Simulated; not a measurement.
# SnNbRh, r2SCAN: a self-consistent calculation at fixed positions

Program: an electronic-structure code (development build), plane waves with its own PAW datasets. The cell is strained, with displaced atoms. It was generated, and needn't be a real material.

## Input

Lengths are in Å, energies in eV and positions fractional. Keys for the starting density, mixing and convergence are left out.

```yaml
crystal:
  lattice:
    - [0.062414, 3.162601, 3.043178]
    - [3.11664, 0.100949, 3.004643]
    - [3.108404, 3.11583, 0.109185]
  atoms:
    - { symbol: Sn, position: [0.264585, 0.234955, 0.253078] }
    - { symbol: Nb, position: [0.010344, 0.016133, 0.968203] }
    - { symbol: Rh, position: [0.518476, 0.496042, 0.481495] }
kpoints:
  mp_grid: { grid: [5, 5, 5], shift: [0.5, 0.5, 0.0] }
magnetization:
  spin_polarized: false
scf:
  occupations: { method: fermi_dirac, width: 0.0963 }
  lower_state_search: "off"
hamiltonian:
  pseudopotentials: { kind: paw }
  xc: r2scan
basis:
  ecutwfc: 500
```

## Result

- Free energy: -17016.1933 eV per cell, -5672.0644 eV per atom (its zero depends on the PAW datasets)
- Energy extrapolated to zero smearing: -17016.1497 eV per cell
- Valence electrons: 44
- k-points at the start of the run: 63
- Spin: not polarised

Electrons near each atom are the smooth valence density's integral over a sphere (radii in Å: Sn 1.40, Nb 1.40, Rh 1.40). The spheres may overlap, only waves up to 11 Å⁻¹ are summed, and the values aren't ionic charges.

| Atom | Electrons |
|---|---|
| Sn 1 | 12.96 |
| Nb 2 | 11.37 |
| Rh 3 | 16.41 |

Long-wave Fourier components of the smooth valence density, as the integral over the cell of the density times exp(-iG·r), in electrons:

| h k l | d, Å | Re | Im |
|---|---|---|---|
| 1 1 1 | 3.621 | -4.07 | 9.41 |
| 1 0 0 | 3.525 | -4.99 | -8.32 |
| 0 1 0 | 3.465 | -3.36 | -10.2 |
| 0 0 1 | 3.450 | -4.47 | -8.93 |
| 1 0 1 | 3.086 | 9.50 | 1.89 |
| 0 1 1 | 3.080 | 9.37 | 1.61 |
| 1 1 0 | 2.966 | 9.00 | -2.10 |
| 1 1 2 | 2.198 | 17.7 | 1.86 |
| 2 1 1 | 2.192 | 17.8 | -1.47 |
| 1 -1 0 | 2.162 | 17.3 | -1.95 |
| 1 2 1 | 2.161 | 17.5 | 0.51 |
| 1 0 -1 | 2.113 | 16.5 | -3.11 |
| 0 1 -1 | 2.088 | 16.3 | -1.20 |
| 2 1 2 | 1.892 | -3.39 | -4.32 |

This state isn't known to be the ground state.
